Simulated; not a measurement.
# Sr4Fe2F2O5, r2SCAN: a self-consistent calculation at fixed positions

Program: an electronic-structure code (development build), plane waves with its own PAW datasets. The cell is a crystal's, with a point defect. It was generated, and needn't be a real material.

## Input

Lengths are in Å, energies in eV and positions fractional. Keys for the starting density, mixing and convergence are left out.

```yaml
crystal:
  lattice:
    - [3.84369, -0.001024, -0.034598]
    - [-0.001024, 3.82993, -0.041551]
    - [-0.11789, -0.141585, 13.148196]
  atoms:
    - { symbol: Sr, position: [0.221066, 0.204682, 0.137127] }
    - { symbol: Sr, position: [0.725827, 0.737589, 0.878386] }
    - { symbol: Sr, position: [0.234419, 0.184181, 0.391872] }
    - { symbol: Sr, position: [0.800289, 0.773281, 0.61418] }
    - { symbol: Fe, position: [0.735606, 0.756238, 0.278063] }
    - { symbol: Fe, position: [0.230404, 0.276868, 0.724254] }
    - { symbol: F, position: [0.748191, 0.748756, 0.075248] }
    - { symbol: F, position: [0.290365, 0.211234, 0.936415] }
    - { symbol: O, position: [0.745862, 0.284088, 0.250893] }
    - { symbol: O, position: [0.7925, 0.251191, 0.747058] }
    - { symbol: O, position: [0.273271, 0.749145, 0.743495] }
    - { symbol: O, position: [0.734757, 0.789209, 0.411736] }
    - { symbol: O, position: [0.288778, 0.231199, 0.582336] }
kpoints:
  mp_grid: { grid: [5, 5, 2], shift: [0.0, 0.0, 0.0] }
magnetization:
  spin_polarized: false
scf:
  occupations: { method: gaussian, width: 0.0101 }
  lower_state_search: "off"
hamiltonian:
  pseudopotentials: { kind: paw }
  xc: r2scan
total_charge: -2
basis:
  ecutwfc: 500
```

## Result

- Free energy: -27644.7355 eV per cell, -2126.5181 eV per atom (its zero depends on the PAW datasets)
- Energy extrapolated to zero smearing: -27644.7354 eV per cell
- Valence electrons: 118
- k-points at the start of the run: 26
- Spin: not polarised

Electrons near each atom are the smooth valence density's integral over a sphere (radii in Å: Sr 1.40, Fe 1.40, F 0.96, O 0.95). The spheres may overlap, only waves up to 11 Å⁻¹ are summed, and the values aren't ionic charges.

| Atom | Electrons |
|---|---|
| Sr 1 | 8.20 |
| Sr 2 | 8.14 |
| Sr 3 | 8.23 |
| Sr 4 | 8.19 |
| Fe 5 | 16.70 |
| Fe 6 | 17.20 |
| F 7 | 6.73 |
| F 8 | 6.73 |
| O 9 | 5.79 |
| O 10 | 5.85 |
| O 11 | 5.81 |
| O 12 | 5.78 |
| O 13 | 5.72 |

Long-wave Fourier components of the smooth valence density, as its integral over the cell times exp(-iG·r), in electrons:

| h k l | d, Å | Re | Im |
|---|---|---|---|
| 0 0 1 | 13.144 | -4.96 | 4.93 |
| 0 0 2 | 6.572 | -29.3 | -0.69 |
| 0 0 3 | 4.381 | 14.4 | -4.71 |
| 1 0 0 | 3.843 | 0.13 | 4.96 |
| 0 1 0 | 3.829 | 5.08 | -3.87 |
| 1 0 -1 | 3.707 | -26.2 | -1.25 |
| 0 1 -1 | 3.698 | -16.6 | 4.08 |
| 1 0 1 | 3.671 | 22.7 | 2.51 |
| 0 1 1 | 3.655 | 13.2 | -3.57 |
| 1 0 -2 | 3.344 | 5.60 | -0.61 |
| 0 1 -2 | 3.340 | 12.3 | 2.31 |
| 1 0 2 | 3.292 | -10.7 | -8.79 |
| 0 0 4 | 3.286 | 6.43 | 3.02 |
| 0 1 2 | 3.278 | -3.07 | 6.04 |

This state isn't known to be the ground state.
